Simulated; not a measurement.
# KRhF6, B3LYP5: a self-consistent calculation at fixed positions

Program: an electronic-structure code (development build), plane waves with its own PAW datasets. The cell is a known structure type with other elements put in, then strained and with its atoms displaced. It was generated, and needn't be a real material.

## Input

Lengths are in Å, energies in eV and positions fractional. Keys for the starting density, mixing and convergence are left out.

```yaml
crystal:
  lattice:
    - [2.760093, 4.775961, -0.105212]
    - [-2.766779, 4.779821, -0.04972]
    - [-0.047731, -3.265791, 4.98909]
  atoms:
    - { symbol: K, position: [0.522367, 0.495662, 0.506952] }
    - { symbol: Rh, position: [0.988118, 0.011453, 0.004597] }
    - { symbol: F, position: [0.244478, 0.889885, 0.756663] }
    - { symbol: F, position: [0.642695, 0.241033, 0.774677] }
    - { symbol: F, position: [0.896605, 0.642576, 0.775284] }
    - { symbol: F, position: [0.745999, 0.119958, 0.221884] }
    - { symbol: F, position: [0.364593, 0.788877, 0.253112] }
    - { symbol: F, position: [0.125366, 0.375921, 0.231209] }
kpoints:
  mp_grid: { grid: [3, 3, 2], shift: [0, 0, 0] }
magnetization:
  spin_polarized: false
scf:
  occupations: { method: fermi_dirac }
hamiltonian:
  pseudopotentials: { kind: paw }
  xc: b3lyp5
basis:
  ecutwfc: 420
```

## Result

The hybrid ran on the mesh above. Its free energy and density were then corrected to a 4×4×4 mesh, by adding the change that a BLYP run showed between the two meshes.

- Free energy: -12805.2212 eV per cell, -1600.6526 eV per atom (its zero depends on the PAW datasets)
- Valence electrons: 68
- k-points at the start of the run: 10
- Spin: not polarised

Electrons near each atom are the smooth valence density's integral over a sphere (radii in Å: K 1.40, Rh 1.40, F 0.96). The spheres may overlap, only waves up to 11 Å⁻¹ are summed, and the values aren't ionic charges.

| Atom | Electrons |
|---|---|
| K 1 | 8.22 |
| Rh 2 | 15.94 |
| F 3 | 6.59 |
| F 4 | 6.64 |
| F 5 | 6.64 |
| F 6 | 6.63 |
| F 7 | 6.61 |
| F 8 | 6.61 |

Long-wave Fourier components of the smooth valence density, as its integral over the cell times exp(-iG·r), in electrons:

| h k l | d, Å | Re | Im |
|---|---|---|---|
| 0 0 1 | 4.935 | 10.6 | -0.10 |
| 1 1 -1 | 4.589 | 7.68 | 1.15 |
| 0 1 0 | 4.556 | 9.26 | -1.07 |
| 1 0 0 | 4.504 | 7.86 | 1.36 |
| 1 0 -1 | 4.078 | 24.5 | 1.24 |
| 0 1 -1 | 4.018 | 23.5 | -1.23 |
| 1 1 0 | 3.955 | 22.6 | -0.12 |
| 1 1 -2 | 2.973 | 11.1 | 0.45 |
| 0 1 1 | 2.930 | 10.4 | -2.53 |
| 1 0 1 | 2.880 | 11.0 | 2.06 |
| 1 -1 0 | 2.763 | -1.58 | -0.42 |
| 1 2 -1 | 2.761 | 1.76 | 1.30 |
| 2 1 -1 | 2.757 | -0.82 | 1.57 |
| 1 0 -2 | 2.556 | 4.05 | 2.88 |

This state isn't known to be the ground state.
